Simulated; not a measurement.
# Au6Cd6Lu5Mg, r2SCAN: a self-consistent calculation at fixed positions

Program: an electronic-structure code (development build), plane waves with its own PAW datasets. The cell is a crystal's, with a point defect. It was generated, and needn't be a real material.

## Input

Lengths are in Å, energies in eV and positions fractional. Keys for the starting density, mixing and convergence are left out.

```yaml
crystal:
  lattice:
    - [7.463341, -0.051098, -0.018741]
    - [-3.775922, 6.538059, -0.039011]
    - [-0.019629, -0.058514, 7.80363]
  atoms:
    - { symbol: Au, position: [0.998256, 0.987729, 0.000422] }
    - { symbol: Au, position: [0.001518, 0.994815, 0.500934] }
    - { symbol: Cd, position: [0.756076, 0.001144, 0.251167] }
    - { symbol: Cd, position: [0.749643, 0.990713, 0.753156] }
    - { symbol: Cd, position: [0.253895, 0.250379, 0.249435] }
    - { symbol: Cd, position: [0.251084, 0.24859, 0.752096] }
    - { symbol: Cd, position: [0.003185, 0.747435, 0.248336] }
    - { symbol: Cd, position: [0.005794, 0.748613, 0.748381] }
    - { symbol: Au, position: [0.330831, 0.660576, 0.245812] }
    - { symbol: Au, position: [0.333975, 0.666239, 0.745294] }
    - { symbol: Au, position: [0.671854, 0.338555, 0.246432] }
    - { symbol: Au, position: [0.674744, 0.338395, 0.750107] }
    - { symbol: Lu, position: [0.4167, 0.003584, 0.003304] }
    - { symbol: Lu, position: [0.412103, 0.001703, 0.505188] }
    - { symbol: Lu, position: [0.584262, 0.579904, 0.999306] }
    - { symbol: Lu, position: [0.601824, 0.594726, 0.504147] }
    - { symbol: Mg, position: [0.002585, 0.411074, 0.000876] }
    - { symbol: Lu, position: [0.998569, 0.407549, 0.506191] }
kpoints:
  mp_grid: { grid: [3, 3, 3], shift: [0.5, 0.5, 0.0] }
magnetization:
  spin_polarized: false
scf:
  occupations: { method: fermi_dirac }
  lower_state_search: "off"
hamiltonian:
  pseudopotentials: { kind: paw }
  xc: r2scan
basis:
  ecutwfc: 500
```

## Result

- Free energy: -204245.9381 eV per cell, -11346.9966 eV per atom (its zero depends on the PAW datasets)
- Energy extrapolated to zero smearing: -204245.7735 eV per cell
- Valence electrons: 369
- k-points at the start of the run: 14
- Spin: not polarised

Electrons near each atom are the smooth valence density's integral over a sphere (radii in Å: Au 1.40, Cd 1.40, Lu 1.40, Mg 1.40). The spheres may overlap, only waves up to 11 Å⁻¹ are summed, and the values aren't ionic charges.

| Atom | Electrons |
|---|---|
| Au 1 | 18.11 |
| Au 2 | 18.12 |
| Cd 3 | 18.91 |
| Cd 4 | 18.93 |
| Cd 5 | 18.91 |
| Cd 6 | 18.92 |
| Cd 7 | 18.94 |
| Cd 8 | 18.96 |
| Au 9 | 17.98 |
| Au 10 | 18.01 |
| Au 11 | 18.00 |
| Au 12 | 18.01 |
| Lu 13 | 22.78 |
| Lu 14 | 22.77 |
| Lu 15 | 22.79 |
| Lu 16 | 22.78 |
| Mg 17 | 8.79 |
| Lu 18 | 22.79 |

Long-wave Fourier components of the smooth valence density, as its integral over the cell times exp(-iG·r), in electrons:

| h k l | d, Å | Re | Im |
|---|---|---|---|
| 0 0 1 | 7.803 | -13.0 | 1.90 |
| 1 -1 0 | 6.514 | 16.6 | -10.4 |
| 0 1 0 | 6.511 | 14.4 | 8.61 |
| 1 0 0 | 6.437 | -7.07 | 1.39 |
| 0 1 -1 | 5.037 | 10.9 | 5.40 |
| 1 -1 1 | 5.008 | 10.3 | -7.11 |
| 1 0 -1 | 4.995 | -14.3 | -0.83 |
| 1 -1 -1 | 4.993 | 11.1 | -6.36 |
| 0 1 1 | 4.963 | 8.17 | 5.16 |
| 1 0 1 | 4.937 | -14.7 | -1.45 |
| 0 0 2 | 3.901 | -16.6 | -6.51 |
| 1 -2 0 | 3.775 | 0.53 | -4.64 |
| 2 -1 0 | 3.731 | 13.0 | 8.38 |
| 1 1 0 | 3.730 | 12.8 | -6.46 |

This state isn't known to be the ground state.
